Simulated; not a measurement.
# Sr2Si2Ge2, a composed functional: a self-consistent calculation at fixed positions

Program: an electronic-structure code (development build), plane waves with its own PAW datasets. The cell is a known structure type with other elements put in, at an estimated volume. It was generated, and needn't be a real material.

## Input

Lengths are in Å, energies in eV and positions fractional. Keys for the starting density, mixing and convergence are left out.

```yaml
crystal:
  lattice:
    - [2.198089, 3.807199, 0.0]
    - [-2.198089, 3.807199, 0.0]
    - [0.0, 0.0, 9.703259]
  atoms:
    - { symbol: Sr, position: [0.0, 0.0, 0.0] }
    - { symbol: Sr, position: [0.0, 0.0, 0.5] }
    - { symbol: Si, position: [0.3333, 0.3334, 0.25] }
    - { symbol: Si, position: [0.6666, 0.6667, 0.75] }
    - { symbol: Ge, position: [0.3333, 0.3334, 0.75] }
    - { symbol: Ge, position: [0.6666, 0.6667, 0.25] }
kpoints:
  mp_grid: { grid: [3, 3, 1], shift: [0, 0, 0] }
magnetization:
  spin_polarized: false
scf:
  occupations: { method: fermi_dirac }
hamiltonian:
  pseudopotentials: { kind: paw }
  xc: { preset: r2scan0, exx: 0.288 }
basis:
  ecutwfc: 500
```

## Result

The hybrid ran on the mesh above. Its free energy and density were then corrected to a 5×5×2 mesh, by adding the change that an r2SCAN run showed between the two meshes.

- Free energy: -16993.0990 eV per cell, -2832.1832 eV per atom (its zero depends on the PAW datasets)
- Valence electrons: 56
- k-points at the start of the run: 4
- Spin: not polarised

Electrons near each atom are the smooth valence density's integral over a sphere (radii in Å: Sr 1.40, Si 1.40, Ge 1.40). The spheres may overlap, only waves up to 11 Å⁻¹ are summed, and the values aren't ionic charges.

| Atom | Electrons |
|---|---|
| Sr 1 | 7.98 |
| Sr 2 | 7.98 |
| Si 3 | 3.18 |
| Si 4 | 3.18 |
| Ge 5 | 12.93 |
| Ge 6 | 12.93 |

Long-wave Fourier components of the smooth valence density, as its integral over the cell times exp(-iG·r), in electrons:

| h k l | d, Å | Re | Im |
|---|---|---|---|
| 0 0 2 | 4.852 | -14.7 | 0.00 |
| 0 1 0 | 3.807 | -1.15 | 0.00 |
| 1 0 0 | 3.807 | -1.15 | 0.00 |
| 1 1 0 | 3.807 | -1.14 | 0.00 |
| 0 1 1 | 3.544 | 15.6 | 0.00 |
| 0 1 -1 | 3.544 | -15.6 | 0.00 |
| 1 0 1 | 3.544 | 15.6 | 0.00 |
| 1 0 -1 | 3.544 | -15.6 | 0.00 |
| 1 1 1 | 3.544 | -15.6 | 0.00 |
| 1 1 -1 | 3.544 | 15.6 | 0.00 |
| 0 1 2 | 2.995 | 19.8 | 0.00 |
| 0 1 -2 | 2.995 | 19.8 | 0.00 |
| 1 0 2 | 2.995 | 19.8 | 0.00 |
| 1 0 -2 | 2.995 | 19.8 | 0.00 |

This state isn't known to be the ground state.
